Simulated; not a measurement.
# Ag2Dy2, a composed functional: a self-consistent calculation at fixed positions

Program: an electronic-structure code (development build), plane waves with its own PAW datasets. The cell is a slab in vacuum. It was generated, and needn't be a real material.

## Input

Lengths are in Å, energies in eV and positions fractional. Keys for the starting density, mixing and convergence are left out.

```yaml
crystal:
  lattice:
    - [5.207284, 0.0, 0.0]
    - [-2.647431, -4.596716, 0.0]
    - [0.0, 0.0, 12.327205]
  atoms:
    - { symbol: Ag, position: [0.943927, 0.105532, 0.036511] }
    - { symbol: Ag, position: [0.547115, 0.431846, 0.228022] }
    - { symbol: Dy, position: [0.27513, 0.767067, 0.120962], spin: 5.0 }
    - { symbol: Dy, position: [0.953361, 0.134654, 0.282959], spin: 5.0 }
kpoints:
  mp_grid: { grid: [4, 4, 1], shift: [0.0, 0.5, 0.0] }
magnetization:
  spin_polarized: true
scf:
  occupations: { method: gaussian, width: 0.2272 }
hamiltonian:
  pseudopotentials: { kind: paw }
  xc: { exchange: rpbe, correlation: pbe }
basis:
  ecutwfc: 420
```

## Result

- Free energy: -36429.5771 eV per cell, -9107.3943 eV per atom (its zero depends on the PAW datasets)
- Energy extrapolated to zero smearing: -36429.4427 eV per cell
- Valence electrons: 78
- k-points at the start of the run: 8
- Spin: collinear
- Total spin moment of the cell: about 9.3 μB

Electrons near each atom are the smooth valence density's integral over a sphere (radii in Å: Ag 1.40, Dy 1.40). The spheres may overlap, only waves up to 11 Å⁻¹ are summed, and the values aren't ionic charges. The spin moments are the program's own, from other spheres that don't overlap.

| Atom | Electrons | Spin moment, μB |
|---|---|---|
| Ag 1 | 18.00 | 0.00 |
| Ag 2 | 18.07 | 0.01 |
| Dy 3 | 17.72 | 4.50 |
| Dy 4 | 17.79 | 4.46 |

Long-wave Fourier components of the smooth valence density, as its integral over the cell times exp(-iG·r), in electrons:

| h k l | d, Å | Re | Im |
|---|---|---|---|
| 0 0 1 | 12.327 | 30.6 | -54.7 |
| 0 0 2 | 6.164 | -16.4 | -22.8 |
| 0 1 0 | 4.597 | 10.1 | -12.4 |
| 1 -1 0 | 4.549 | 11.0 | 17.9 |
| 1 0 0 | 4.512 | 12.1 | -0.94 |
| 0 1 1 | 4.307 | -0.17 | 3.18 |
| 0 1 -1 | 4.307 | 18.3 | 3.11 |
| 1 -1 1 | 4.268 | 4.24 | 0.12 |
| 1 -1 -1 | 4.268 | -9.87 | 18.1 |
| 1 0 1 | 4.237 | 6.82 | -7.31 |
| 1 0 -1 | 4.237 | 7.83 | -4.57 |
| 0 0 3 | 4.109 | 4.47 | 5.15 |
| 0 1 2 | 3.685 | 26.9 | 9.02 |
| 0 1 -2 | 3.685 | 1.22 | 7.58 |

This state isn't known to be the ground state. An open f shell has many self-consistent states, and a run often ends in a higher one.
